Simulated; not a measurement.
# P2Cs2Mn2, PBE: a self-consistent calculation at fixed positions

Program: an electronic-structure code (development build), plane waves with its own PAW datasets. The cell is strained, with displaced atoms. It was generated, and needn't be a real material.

## Input

Lengths are in Å, energies in eV and positions fractional. Keys for the starting density, mixing and convergence are left out.

```yaml
crystal:
  lattice:
    - [4.263027, 0.010413, 0.013102]
    - [0.010413, 4.319444, -0.009582]
    - [0.026746, -0.019561, 8.781617]
  atoms:
    - { symbol: P, position: [0.936486, 0.44057, 0.147902] }
    - { symbol: P, position: [0.564737, 0.971097, 0.880767] }
    - { symbol: Cs, position: [0.032992, 0.537503, 0.674127] }
    - { symbol: Cs, position: [0.488019, 0.931109, 0.370293] }
    - { symbol: Mn, position: [0.01771, 0.965402, 0.993314] }
    - { symbol: Mn, position: [0.533024, 0.505203, 0.010822] }
kpoints:
  mp_grid: { grid: [4, 4, 2], shift: [0.0, 0.0, 0.5] }
magnetization:
  spin_polarized: false
scf:
  occupations: { method: fermi_dirac }
  lower_state_search: "off"
hamiltonian:
  pseudopotentials: { kind: paw }
  xc: pbe
basis:
  ecutwfc: 420
```

## Result

- Free energy: -20650.4279 eV per cell, -3441.7380 eV per atom (its zero depends on the PAW datasets)
- Energy extrapolated to zero smearing: -20650.2744 eV per cell
- Valence electrons: 58
- k-points at the start of the run: 16
- Spin: not polarised

Electrons near each atom are the smooth valence density's integral over a sphere (radii in Å: P 1.39, Cs 1.40, Mn 1.40). The spheres may overlap, only waves up to 11 Å⁻¹ are summed, and the values aren't ionic charges.

| Atom | Electrons |
|---|---|
| P 1 | 4.62 |
| P 2 | 4.75 |
| Cs 3 | 6.72 |
| Cs 4 | 6.70 |
| Mn 5 | 14.52 |
| Mn 6 | 14.62 |

Long-wave Fourier components of the smooth valence density, as the integral over the cell of the density times exp(-iG·r), in electrons:

| h k l | d, Å | Re | Im |
|---|---|---|---|
| 0 0 1 | 8.781 | 25.8 | 0.32 |
| 0 0 2 | 4.391 | 20.6 | 0.45 |
| 0 1 0 | 4.319 | -0.46 | 5.85 |
| 1 0 0 | 4.263 | 0.12 | 2.23 |
| 0 1 -1 | 3.883 | 0.24 | 2.48 |
| 0 1 1 | 3.869 | -1.38 | -0.56 |
| 1 0 1 | 3.844 | 1.78 | 7.84 |
| 1 0 -1 | 3.826 | -0.01 | -1.31 |
| 0 1 -2 | 3.086 | 3.88 | -8.75 |
| 0 1 2 | 3.072 | 0.18 | 13.5 |
| 1 0 2 | 3.068 | -1.90 | -5.35 |
| 1 0 -2 | 3.049 | -1.98 | 7.73 |
| 1 1 0 | 3.042 | 12.0 | -2.51 |
| 1 -1 0 | 3.027 | 10.9 | -3.22 |

This state isn't known to be the ground state. Spin polarisation was switched off, and a magnetic state may lie much lower.
